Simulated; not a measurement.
# La2Fe2As2O2, PBE: a self-consistent calculation at fixed positions

Program: an electronic-structure code (development build), plane waves with its own PAW datasets. The cell is disordered. It was generated, and needn't be a real material.

## Input

Lengths are in Å, energies in eV and positions fractional. Keys for the starting density, mixing and convergence are left out.

```yaml
crystal:
  lattice:
    - [5.528234, 0.702562, -0.136367]
    - [-0.178902, 4.814466, -0.283226]
    - [-0.104563, 0.679478, 5.463555]
  atoms:
    - { symbol: La, position: [0.254931, 0.670068, 0.759446] }
    - { symbol: La, position: [0.616667, 0.137758, 0.554331] }
    - { symbol: Fe, position: [0.765698, 0.664781, 0.909863] }
    - { symbol: Fe, position: [0.082088, 0.538181, 0.261563] }
    - { symbol: As, position: [0.761863, 0.144804, 0.06082] }
    - { symbol: As, position: [0.597092, 0.655506, 0.296653] }
    - { symbol: O, position: [0.402098, 0.294887, 0.116553] }
    - { symbol: O, position: [0.963795, 0.300077, 0.791759] }
kpoints:
  mp_grid: { grid: [3, 4, 4], shift: [0.5, 0.5, 0.5] }
magnetization:
  spin_polarized: false
scf:
  occupations: { method: fermi_dirac }
  lower_state_search: "off"
hamiltonian:
  pseudopotentials: { kind: paw }
  xc: pbe
basis:
  ecutwfc: 420
```

## Result

- Free energy: -32305.0909 eV per cell, -4038.1364 eV per atom (its zero depends on the PAW datasets)
- Energy extrapolated to zero smearing: -32304.8902 eV per cell
- Valence electrons: 96
- k-points at the start of the run: 24
- Spin: not polarised

Electrons near each atom are the smooth valence density's integral over a sphere (radii in Å: La 1.40, Fe 1.40, As 1.40, O 0.95). The spheres may overlap, only waves up to 11 Å⁻¹ are summed, and the values aren't ionic charges.

| Atom | Electrons |
|---|---|
| La 1 | 8.31 |
| La 2 | 8.46 |
| Fe 3 | 15.90 |
| Fe 4 | 15.29 |
| As 5 | 14.24 |
| As 6 | 14.24 |
| O 7 | 5.53 |
| O 8 | 5.59 |

Long-wave Fourier components of the smooth valence density, as its integral over the cell times exp(-iG·r), in electrons:

| h k l | d, Å | Re | Im |
|---|---|---|---|
| 1 0 0 | 5.548 | -1.12 | 23.3 |
| 0 0 1 | 5.492 | 18.0 | -12.0 |
| 0 1 0 | 4.795 | -21.9 | 6.45 |
| 1 0 -1 | 3.970 | 7.43 | 10.1 |
| 1 0 1 | 3.839 | 4.64 | 18.2 |
| 1 1 0 | 3.806 | -8.62 | 6.21 |
| 0 1 1 | 3.741 | -0.41 | 7.77 |
| 0 1 -1 | 3.495 | -1.83 | -12.5 |
| 1 -1 0 | 3.473 | -7.76 | 10.4 |
| 1 1 1 | 3.175 | 5.07 | 5.87 |
| 1 1 -1 | 3.084 | -8.29 | -2.50 |
| 1 -1 -1 | 3.033 | -0.39 | -1.69 |
| 1 -1 1 | 2.846 | 9.36 | -0.51 |
| 2 0 0 | 2.774 | -9.05 | -12.5 |

This state isn't known to be the ground state.
